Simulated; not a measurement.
# Yb2Ca2Nd2, r2SCAN +U: a self-consistent calculation at fixed positions

Program: an electronic-structure code (development build), plane waves with its own PAW datasets. The cell is a known structure type with other elements put in, at an estimated volume. It was generated, and needn't be a real material.

## Input

Lengths are in Å, energies in eV and positions fractional. Keys for the starting density, mixing and convergence are left out.

```yaml
crystal:
  lattice:
    - [0.0, 11.41551205, 0.0]
    - [5.70775603, 0.0, 0.0]
    - [2.85387851, 2.85387851, -6.00779139]
  atoms:
    - { symbol: Yb, position: [0.0, 0.0, 0.0], spin: 1.0 }
    - { symbol: Yb, position: [0.5, 0.0, 0.0], spin: -1.0 }
    - { symbol: Ca, position: [0.125, 0.75, 0.5] }
    - { symbol: Ca, position: [0.625, 0.75, 0.5] }
    - { symbol: Nd, position: [0.25, 0.5, 0.0], spin: 3.0 }
    - { symbol: Nd, position: [0.75, 0.5, 0.0], spin: -3.0 }
kpoints:
  mp_grid: { grid: [2, 4, 3], shift: [0.0, 0.0, 0.0] }
magnetization:
  spin_polarized: true
scf:
  occupations: { method: fermi_dirac, width: 0.0109 }
hamiltonian:
  pseudopotentials: { kind: paw }
  xc: r2scan
  hubbard:
    projectors: all-electron-ortho-atomic
    sites:
      - { species: Nd, l: f, u_eff: 2.02 }
      - { species: Yb, l: f, u_eff: 6.31 }
basis:
  ecutwfc: 500
```

## Result

- Free energy: -45941.1618 eV per cell, -7656.8603 eV per atom (its zero depends on the PAW datasets)
- Energy extrapolated to zero smearing: -45941.1614 eV per cell
- Valence electrons: 96
- k-points at the start of the run: 14
- Spin: collinear
- Total spin moment of the cell: about 0.0 μB

Electrons near each atom are the smooth valence density's integral over a sphere (radii in Å: Yb 1.40, Ca 1.40, Nd 1.40). The spheres may overlap, only waves up to 11 Å⁻¹ are summed, and the values aren't ionic charges. The spin moments are the program's own, from other spheres that don't overlap.

| Atom | Electrons | Spin moment, μB |
|---|---|---|
| Yb 1 | 21.97 | 0.06 |
| Yb 2 | 21.97 | -0.06 |
| Ca 3 | 8.24 | 0.08 |
| Ca 4 | 8.24 | -0.08 |
| Nd 5 | 11.57 | 4.17 |
| Nd 6 | 11.57 | -4.17 |

Long-wave Fourier components of the smooth valence density, as its integral over the cell times exp(-iG·r), in electrons:

| h k l | d, Å | Re | Im |
|---|---|---|---|
| 0 0 1 | 6.008 | 48.6 | 0.01 |
| 2 0 1 | 5.156 | 20.3 | 15.3 |
| 0 1 0 | 5.156 | 20.3 | 15.3 |
| 0 1 1 | 5.156 | 20.3 | -15.2 |
| 2 0 0 | 5.156 | 20.4 | -15.3 |
| 2 -1 0 | 4.036 | 41.8 | 0.00 |
| 2 1 1 | 4.036 | 41.7 | 0.03 |
| 2 1 2 | 3.350 | 62.0 | 0.03 |
| 2 -1 1 | 3.350 | 62.0 | 0.00 |
| 2 1 0 | 3.350 | 62.0 | 0.03 |
| 2 -1 -1 | 3.350 | 61.9 | 0.04 |
| 2 0 2 | 3.279 | 19.7 | -11.4 |
| 0 1 -1 | 3.279 | 19.8 | -11.3 |
| 0 1 2 | 3.279 | 19.7 | 11.3 |

This state isn't known to be the ground state. An open f shell has many self-consistent states, and a run often ends in a higher one.
